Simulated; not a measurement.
# Ca2C2O6, r2SCAN: a self-consistent calculation at fixed positions

Program: an electronic-structure code (development build), plane waves with its own PAW datasets. The cell matches entry 9015481 of the Crystallography Open Database, at 1.036 times its volume per atom.

## Input

Lengths are in Å, energies in eV and positions fractional. Keys for the starting density, mixing and convergence are left out.

```yaml
crystal:
  lattice:
    - [2.51743778, 1.45344269, 5.82879467]
    - [-2.51743778, 1.45344269, 5.82879467]
    - [0.0, -2.90688539, 5.82879467]
  atoms:
    - { symbol: Ca, position: [0.0, 0.0, 0.0] }
    - { symbol: Ca, position: [0.5, 0.5, 0.5] }
    - { symbol: C, position: [0.25, 0.25, 0.25] }
    - { symbol: C, position: [0.75, 0.75, 0.75] }
    - { symbol: O, position: [0.5054, 0.9946, 0.25] }
    - { symbol: O, position: [0.25, 0.5054, 0.9946] }
    - { symbol: O, position: [0.9946, 0.25, 0.5054] }
    - { symbol: O, position: [0.4946, 0.0054, 0.75] }
    - { symbol: O, position: [0.75, 0.4946, 0.0054] }
    - { symbol: O, position: [0.0054, 0.75, 0.4946] }
kpoints:
  mp_grid: { grid: [4, 4, 4], shift: [0.5, 0.5, 0.5] }
magnetization:
  spin_polarized: false
scf:
  occupations: { method: fermi_dirac }
  lower_state_search: "off"
hamiltonian:
  pseudopotentials: { kind: paw }
  xc: r2scan
basis:
  ecutwfc: 500
```

## Result

- Free energy: -7566.8615 eV per cell, -756.6861 eV per atom (its zero depends on the PAW datasets)
- Energy extrapolated to zero smearing: -7566.8615 eV per cell
- Valence electrons: 64
- k-points at the start of the run: 10
- Spin: not polarised

Electrons near each atom are the smooth valence density's integral over a sphere (radii in Å: Ca 1.40, C 1.06, O 0.95). The spheres may overlap, only waves up to 11 Å⁻¹ are summed, and the values aren't ionic charges.

| Atom | Electrons |
|---|---|
| Ca 1 | 8.44 |
| Ca 2 | 8.44 |
| C 3 | 5.95 |
| C 4 | 5.95 |
| O 5 | 6.00 |
| O 6 | 6.00 |
| O 7 | 6.00 |
| O 8 | 6.00 |
| O 9 | 6.00 |
| O 10 | 6.00 |

Long-wave Fourier components of the smooth valence density, as its integral over the cell times exp(-iG·r), in electrons:

| h k l | d, Å | Re | Im |
|---|---|---|---|
| 0 1 1 | 3.902 | -1.08 | 0.00 |
| 1 0 1 | 3.902 | -1.08 | 0.00 |
| 1 1 0 | 3.902 | -1.08 | 0.00 |
| 1 2 1 | 3.087 | 24.1 | 0.00 |
| 2 1 1 | 3.087 | 24.1 | 0.00 |
| 1 1 2 | 3.087 | 24.1 | 0.00 |
| 2 2 2 | 2.914 | -19.7 | 0.00 |
| 1 -1 0 | 2.517 | 4.18 | 0.00 |
| 0 1 -1 | 2.517 | 4.18 | 0.00 |
| 1 0 -1 | 2.517 | 4.18 | 0.00 |
| 0 2 1 | 2.311 | 15.1 | 0.00 |
| 2 0 1 | 2.311 | -15.1 | 0.00 |
| 0 1 2 | 2.311 | -15.1 | 0.00 |
| 1 0 2 | 2.311 | 15.1 | 0.00 |

This state isn't known to be the ground state.
